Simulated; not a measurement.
# F12Cu2Sn2, PBE +U: a self-consistent calculation at fixed positions

Program: an electronic-structure code (development build), plane waves with its own PAW datasets. The cell matches entry 1537437 of the Crystallography Open Database, at 1.021 times its volume per atom.

## Input

Lengths are in Å, energies in eV and positions fractional. Keys for the starting density, mixing and convergence are left out.

```yaml
crystal:
  lattice:
    - [0.0, 2.98214932, 9.2766411]
    - [-2.58262307, -1.49108473, 9.2766411]
    - [2.58262307, -1.49108473, 9.2766411]
  atoms:
    - { symbol: F, position: [0.1055, 0.7035, 0.3155] }
    - { symbol: F, position: [0.6055, 0.2035, 0.8155] }
    - { symbol: F, position: [0.3155, 0.1055, 0.7035] }
    - { symbol: F, position: [0.8155, 0.6055, 0.2035] }
    - { symbol: F, position: [0.2035, 0.8155, 0.6055] }
    - { symbol: F, position: [0.7035, 0.3155, 0.1055] }
    - { symbol: F, position: [0.3945, 0.7965, 0.1845] }
    - { symbol: F, position: [0.8945, 0.2965, 0.6845] }
    - { symbol: F, position: [0.1845, 0.3945, 0.7965] }
    - { symbol: F, position: [0.6845, 0.8945, 0.2965] }
    - { symbol: F, position: [0.2965, 0.6845, 0.8945] }
    - { symbol: F, position: [0.7965, 0.1845, 0.3945] }
    - { symbol: Cu, position: [0.25, 0.25, 0.25], spin: 1.0 }
    - { symbol: Cu, position: [0.75, 0.75, 0.75], spin: 1.0 }
    - { symbol: Sn, position: [0.0, 0.0, 0.0] }
    - { symbol: Sn, position: [0.5, 0.5, 0.5] }
kpoints:
  mp_grid: { grid: [4, 4, 4], shift: [0.0, 0.0, 0.0] }
magnetization:
  spin_polarized: true
scf:
  occupations: { method: fermi_dirac }
hamiltonian:
  pseudopotentials: { kind: paw }
  xc: pbe
  hubbard:
    projectors: all-electron-ortho-atomic
    sites: [{ species: Cu, l: d, u_eff: 2.75 }]
basis:
  ecutwfc: 420
```

## Result

- Free energy: -34994.3876 eV per cell, -2187.1492 eV per atom (its zero depends on the PAW datasets)
- Energy extrapolated to zero smearing: -34994.3467 eV per cell
- Valence electrons: 150
- k-points at the start of the run: 36 (the crystal's symmetry wasn't imposed)
- Spin: collinear
- Total spin moment of the cell: about 1.9 μB

Electrons near each atom are the smooth valence density's integral over a sphere (radii in Å: F 0.96, Cu 1.40, Sn 1.40). The spheres may overlap, only waves up to 11 Å⁻¹ are summed, and the values aren't ionic charges. The spin moments are the program's own, from other spheres that don't overlap.

| Atom | Electrons | Spin moment, μB |
|---|---|---|
| F 1 | 6.69 | 0.03 |
| F 2 | 6.69 | 0.03 |
| F 3 | 6.69 | 0.03 |
| F 4 | 6.69 | 0.03 |
| F 5 | 6.68 | 0.07 |
| F 6 | 6.68 | 0.07 |
| F 7 | 6.69 | 0.03 |
| F 8 | 6.69 | 0.03 |
| F 9 | 6.69 | 0.03 |
| F 10 | 6.69 | 0.03 |
| F 11 | 6.68 | 0.07 |
| F 12 | 6.68 | 0.07 |
| Cu 13 | 17.55 | 0.70 |
| Cu 14 | 17.55 | 0.71 |
| Sn 15 | 12.93 | 0.00 |
| Sn 16 | 12.93 | 0.00 |

Long-wave Fourier components of the smooth valence density, as its integral over the cell times exp(-iG·r), in electrons:

| h k l | d, Å | Re | Im |
|---|---|---|---|
| 2 2 2 | 4.638 | -11.5 | 0.00 |
| 0 1 1 | 4.259 | -0.11 | 0.00 |
| 1 0 1 | 4.259 | -0.22 | 0.00 |
| 1 1 0 | 4.259 | -0.27 | 0.00 |
| 1 1 2 | 3.763 | 41.5 | 0.00 |
| 1 2 1 | 3.763 | 41.7 | 0.00 |
| 2 1 1 | 3.763 | 41.5 | 0.00 |
| 2 3 3 | 2.746 | 49.5 | 0.00 |
| 3 2 3 | 2.746 | 49.3 | 0.00 |
| 3 3 2 | 2.746 | 49.6 | 0.00 |
| 0 1 -1 | 2.583 | 14.4 | 0.00 |
| 1 0 -1 | 2.583 | 14.4 | 0.00 |
| 1 -1 0 | 2.583 | 14.4 | 0.00 |
| 3 3 4 | 2.363 | -21.5 | 0.00 |

This state isn't known to be the ground state.
